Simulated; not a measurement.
# Tl2CdGeB4, r2SCAN with spin-orbit coupling: a self-consistent calculation at fixed positions

Program: an electronic-structure code (development build), plane waves with its own PAW datasets. The cell is a known structure type with other elements put in, at an estimated volume. It was generated, and needn't be a real material.

## Input

Lengths are in Å, energies in eV and positions fractional. Keys for the starting density, mixing and convergence are left out.

```yaml
crystal:
  lattice:
    - [-3.439546, 3.439546, 2.946415]
    - [3.439546, -3.439546, 2.946415]
    - [3.439546, 3.439546, -2.946415]
  atoms:
    - { symbol: Tl, position: [0.5, 0.0, 0.5] }
    - { symbol: Tl, position: [0.0, 0.5, 0.5] }
    - { symbol: Cd, position: [0.5, 0.5, 0.0] }
    - { symbol: Ge, position: [0.0, 0.0, 0.0] }
    - { symbol: B, position: [0.42166, 0.42166, 0.36418] }
    - { symbol: B, position: [0.57834, 0.94252, 0.0] }
    - { symbol: B, position: [0.05748, 0.05748, 0.63582] }
    - { symbol: B, position: [0.94252, 0.57834, 0.0] }
kpoints:
  mp_grid: { grid: [4, 4, 4], shift: [0.5, 0.5, 0.5] }
magnetization:
  noncollinear: true
  spin_orbit: true
scf:
  occupations: { method: cold, width: 0.0409 }
hamiltonian:
  pseudopotentials: { kind: paw_fr }
  xc: r2scan
basis:
  ecutwfc: 500
```

## Result

- Free energy: -36024.5734 eV per cell, -4503.0717 eV per atom (its zero depends on the PAW datasets)
- Energy extrapolated to zero smearing: -36024.5733 eV per cell
- Valence electrons: 72
- k-points at the start of the run: 11
- Spin: spinor wavefunctions, with every site's spin moment under 0.01 μB

Electrons near each atom are the smooth valence density's integral over a sphere (radii in Å: Tl 1.40, Cd 1.40, Ge 1.40, B 1.15). The spheres may overlap, only waves up to 11 Å⁻¹ are summed, and the values aren't ionic charges.

| Atom | Electrons |
|---|---|
| Tl 1 | 11.29 |
| Tl 2 | 11.29 |
| Cd 3 | 18.94 |
| Ge 4 | 13.01 |
| B 5 | 2.29 |
| B 6 | 2.29 |
| B 7 | 2.29 |
| B 8 | 2.29 |

Long-wave Fourier components of the smooth valence density, as its integral over the cell times exp(-iG·r), in electrons:

| h k l | d, Å | Re | Im |
|---|---|---|---|
| 0 0 1 | 4.864 | 10.3 | 0.00 |
| 1 -1 0 | 4.864 | 10.3 | 0.00 |
| 0 1 -1 | 4.475 | -4.64 | 0.00 |
| 1 0 0 | 4.475 | -4.64 | 0.00 |
| 1 0 -1 | 4.475 | -4.64 | 0.00 |
| 0 1 0 | 4.475 | -4.64 | 0.00 |
| 1 -1 1 | 3.439 | 36.6 | 0.00 |
| 1 -1 -1 | 3.439 | 36.6 | 0.00 |
| 1 1 -1 | 2.946 | 31.6 | 0.00 |
| 0 1 1 | 2.727 | -3.50 | 2.86 |
| 0 1 -2 | 2.727 | -3.50 | 2.86 |
| 1 0 1 | 2.727 | -3.50 | 2.86 |
| 1 0 -2 | 2.727 | -3.50 | 2.86 |
| 1 -2 0 | 2.727 | -3.50 | 2.86 |

This state isn't known to be the ground state.
